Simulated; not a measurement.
# HgCl6, BLYP: a self-consistent calculation at fixed positions

Program: an electronic-structure code (development build), plane waves with its own PAW datasets. The system is an isolated atom, molecule or cluster in a periodic box.

## Input

Lengths are in Å, energies in eV and positions fractional. Keys for the starting density, mixing and convergence are left out.

```yaml
crystal:
  lattice:
    - [12.924937, 0.0, 0.0]
    - [0.0, 12.922428, 0.0]
    - [0.0, 0.0, 12.95125]
  atoms:
    - { symbol: Hg, position: [0.500135136, 0.500406279, 0.500459788] }
    - { symbol: Cl, position: [0.50695855, 0.501125383, 0.315033723] }
    - { symbol: Cl, position: [0.315675079, 0.516789424, 0.491237867] }
    - { symbol: Cl, position: [0.48870844, 0.503294751, 0.684966277] }
    - { symbol: Cl, position: [0.684324921, 0.481998004, 0.509821793] }
    - { symbol: Cl, position: [0.520219397, 0.684263629, 0.499974069] }
    - { symbol: Cl, position: [0.480509623, 0.315736371, 0.500547112] }
kpoints:
  mp_grid: { grid: [1, 1, 1], shift: [0.0, 0.0, 0.0] }
magnetization:
  spin_polarized: false
scf:
  occupations: { method: fermi_dirac }
  lower_state_search: "off"
hamiltonian:
  pseudopotentials: { kind: paw }
  xc: blyp
basis:
  ecutwfc: 420
```

## Result

- Free energy: -20346.5103 eV per cell, -2906.6443 eV per atom (its zero depends on the PAW datasets)
- Energy extrapolated to zero smearing: -20346.3323 eV per cell
- Valence electrons: 62
- k-points at the start of the run: 1
- Spin: not polarised

Electrons near each atom are the smooth valence density's integral over a sphere (radii in Å: Hg 1.40, Cl 1.28). The spheres may overlap, only waves up to 11 Å⁻¹ are summed, and the values aren't ionic charges.

| Atom | Electrons |
|---|---|
| Hg 1 | 18.76 |
| Cl 2 | 6.05 |
| Cl 3 | 6.05 |
| Cl 4 | 6.05 |
| Cl 5 | 6.05 |
| Cl 6 | 6.05 |
| Cl 7 | 6.05 |

Long-wave Fourier components of the smooth valence density, as its integral over the cell times exp(-iG·r), in electrons:

| h k l | d, Å | Re | Im |
|---|---|---|---|
| 0 0 1 | 12.951 | -51.6 | 0.12 |
| 1 0 0 | 12.925 | -51.5 | -0.13 |
| 0 1 0 | 12.922 | -51.5 | 0.18 |
| 1 0 1 | 9.149 | 41.9 | -0.06 |
| 1 0 -1 | 9.149 | 41.9 | 0.11 |
| 0 1 1 | 9.148 | 41.9 | -0.17 |
| 0 1 -1 | 9.148 | 41.9 | 0.03 |
| 1 1 0 | 9.138 | 41.8 | -0.05 |
| 1 -1 0 | 9.138 | 42.1 | 0.35 |
| 1 1 1 | 7.467 | -32.8 | 0.13 |
| 1 1 -1 | 7.467 | -32.9 | -0.04 |
| 1 -1 1 | 7.467 | -33.2 | -0.09 |
| 1 -1 -1 | 7.467 | -33.2 | -0.19 |
| 0 0 2 | 6.476 | 33.1 | -0.22 |

This state isn't known to be the ground state.
